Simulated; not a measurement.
# Au4InGe4Ni2, a composed functional: a self-consistent calculation at fixed positions

Program: an electronic-structure code (development build), plane waves with its own PAW datasets. The cell is a known structure type with other elements put in, then strained and with its atoms displaced. It was generated, and needn't be a real material.

## Input

Lengths are in Å, energies in eV and positions fractional. Keys for the starting density, mixing and convergence are left out.

```yaml
crystal:
  lattice:
    - [0.000651, 3.916698, 0.000387]
    - [7.161518, -1.957159, 0.000492]
    - [2.06377, -0.000268, -6.177977]
  atoms:
    - { symbol: Au, position: [0.377346, 0.790986, 0.409664] }
    - { symbol: Au, position: [0.624434, 0.217314, 0.636829] }
    - { symbol: Au, position: [0.397312, 0.687385, 0.942209] }
    - { symbol: Au, position: [0.63384, 0.334963, 0.04739] }
    - { symbol: In, position: [0.915782, 0.0194, 0.022309] }
    - { symbol: Ge, position: [0.23995, 0.403387, 0.723786] }
    - { symbol: Ge, position: [0.854601, 0.605918, 0.27408] }
    - { symbol: Ge, position: [0.042328, 0.132725, 0.307153] }
    - { symbol: Ge, position: [0.907894, 0.865421, 0.641154] }
    - { symbol: Ni, position: [0.272183, 0.439656, 0.398443] }
    - { symbol: Ni, position: [0.790716, 0.584322, 0.612499] }
kpoints:
  mp_grid: { grid: [5, 3, 3], shift: [0.5, 0.5, 0.5] }
magnetization:
  spin_polarized: false
scf:
  occupations: { method: fermi_dirac }
  lower_state_search: "off"
hamiltonian:
  pseudopotentials: { kind: paw }
  xc: { exchange: { rpbe: 0.89, b88: 0.11 }, correlation: lda }
basis:
  ecutwfc: 420
```

## Result

- Free energy: -87790.9270 eV per cell, -7980.9934 eV per atom (its zero depends on the PAW datasets)
- Energy extrapolated to zero smearing: -87790.8591 eV per cell
- Valence electrons: 181
- k-points at the start of the run: 23
- Spin: not polarised

Electrons near each atom are the smooth valence density's integral over a sphere (radii in Å: Au 1.40, In 1.40, Ge 1.40, Ni 1.38). The spheres may overlap, only waves up to 11 Å⁻¹ are summed, and the values aren't ionic charges.

| Atom | Electrons |
|---|---|
| Au 1 | 18.20 |
| Au 2 | 18.08 |
| Au 3 | 17.89 |
| Au 4 | 17.98 |
| In 5 | 11.72 |
| Ge 6 | 13.75 |
| Ge 7 | 13.43 |
| Ge 8 | 13.31 |
| Ge 9 | 13.41 |
| Ni 10 | 18.35 |
| Ni 11 | 18.62 |

Long-wave Fourier components of the smooth valence density, as its integral over the cell times exp(-iG·r), in electrons:

| h k l | d, Å | Re | Im |
|---|---|---|---|
| 0 1 0 | 6.793 | -29.9 | 2.47 |
| 0 0 1 | 6.178 | -24.8 | 2.02 |
| 0 1 1 | 5.524 | 9.89 | -10.5 |
| 0 1 -1 | 3.985 | 8.95 | -4.12 |
| 1 0 0 | 3.764 | -3.74 | 7.11 |
| 1 -1 0 | 3.763 | 12.9 | 5.15 |
| 0 2 1 | 3.478 | -12.2 | -9.25 |
| 0 2 0 | 3.397 | -9.13 | -1.69 |
| 1 -1 -1 | 3.347 | -9.32 | 4.41 |
| 1 0 1 | 3.347 | -19.9 | -2.30 |
| 0 1 2 | 3.223 | -13.4 | 5.15 |
| 1 0 -1 | 3.096 | 3.39 | 14.3 |
| 1 -1 1 | 3.095 | 3.19 | 3.99 |
| 0 0 2 | 3.089 | 7.86 | -5.76 |

This state isn't known to be the ground state.
